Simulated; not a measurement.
# Ba3Mn2O8, LDA: a self-consistent calculation at fixed positions

Program: an electronic-structure code (development build), plane waves with its own PAW datasets. The cell matches entry 2008132 of the Crystallography Open Database, at 1.040 times its volume per atom.

## Input

Lengths are in Å, energies in eV and positions fractional. Keys for the starting density, mixing and convergence are left out.

```yaml
crystal:
  lattice:
    - [2.89248723, 1.66998551, 7.24088212]
    - [-2.89248723, 1.66998551, 7.24088212]
    - [0.0, -3.33996089, 7.24088212]
  atoms:
    - { symbol: Ba, position: [0.0, 0.0, 0.0] }
    - { symbol: Mn, position: [0.40708, 0.40708, 0.40708] }
    - { symbol: Mn, position: [0.59292, 0.59292, 0.59292] }
    - { symbol: Ba, position: [0.20692, 0.20692, 0.20692] }
    - { symbol: Ba, position: [0.79308, 0.79308, 0.79308] }
    - { symbol: O, position: [0.72713, 0.72713, 0.24188] }
    - { symbol: O, position: [0.24188, 0.72713, 0.72713] }
    - { symbol: O, position: [0.72713, 0.24188, 0.72713] }
    - { symbol: O, position: [0.75812, 0.27287, 0.27287] }
    - { symbol: O, position: [0.27287, 0.27287, 0.75812] }
    - { symbol: O, position: [0.27287, 0.75812, 0.27287] }
    - { symbol: O, position: [0.32914, 0.32914, 0.32914] }
    - { symbol: O, position: [0.67086, 0.67086, 0.67086] }
kpoints:
  mp_grid: { grid: [4, 4, 4], shift: [0.0, 0.0, 0.0] }
magnetization:
  spin_polarized: false
scf:
  occupations: { method: gaussian, width: 0.0628 }
  lower_state_search: "off"
hamiltonian:
  pseudopotentials: { kind: paw }
  xc: lda
basis:
  ecutwfc: 420
```

## Result

- Free energy: -29472.3900 eV per cell, -2267.1069 eV per atom (its zero depends on the PAW datasets)
- Energy extrapolated to zero smearing: -29472.3616 eV per cell
- Valence electrons: 108
- k-points at the start of the run: 13
- Spin: not polarised

Electrons near each atom are the smooth valence density's integral over a sphere (radii in Å: Ba 1.40, Mn 1.40, O 0.95). The spheres may overlap, only waves up to 11 Å⁻¹ are summed, and the values aren't ionic charges.

| Atom | Electrons |
|---|---|
| Ba 1 | 7.33 |
| Mn 2 | 16.96 |
| Mn 3 | 16.96 |
| Ba 4 | 7.34 |
| Ba 5 | 7.34 |
| O 6 | 5.61 |
| O 7 | 5.61 |
| O 8 | 5.61 |
| O 9 | 5.61 |
| O 10 | 5.61 |
| O 11 | 5.61 |
| O 12 | 5.61 |
| O 13 | 5.61 |

Long-wave Fourier components of the smooth valence density, as its integral over the cell times exp(-iG·r), in electrons:

| h k l | d, Å | Re | Im |
|---|---|---|---|
| 1 1 1 | 7.241 | 1.33 | 0.00 |
| 0 0 1 | 4.882 | -19.1 | 0.00 |
| 0 1 0 | 4.882 | -19.1 | 0.00 |
| 1 0 0 | 4.882 | -19.1 | 0.00 |
| 1 0 1 | 4.549 | 10.4 | 0.00 |
| 1 1 0 | 4.549 | 10.4 | 0.00 |
| 0 1 1 | 4.549 | 10.4 | 0.00 |
| 1 1 2 | 3.682 | -19.1 | 0.00 |
| 2 1 1 | 3.682 | -19.1 | 0.00 |
| 1 2 1 | 3.682 | -19.1 | 0.00 |
| 2 2 2 | 3.620 | -29.4 | 0.00 |
| 1 2 2 | 3.282 | 22.9 | 0.00 |
| 2 1 2 | 3.282 | 22.9 | 0.00 |
| 2 2 1 | 3.282 | 22.9 | 0.00 |

This state isn't known to be the ground state.
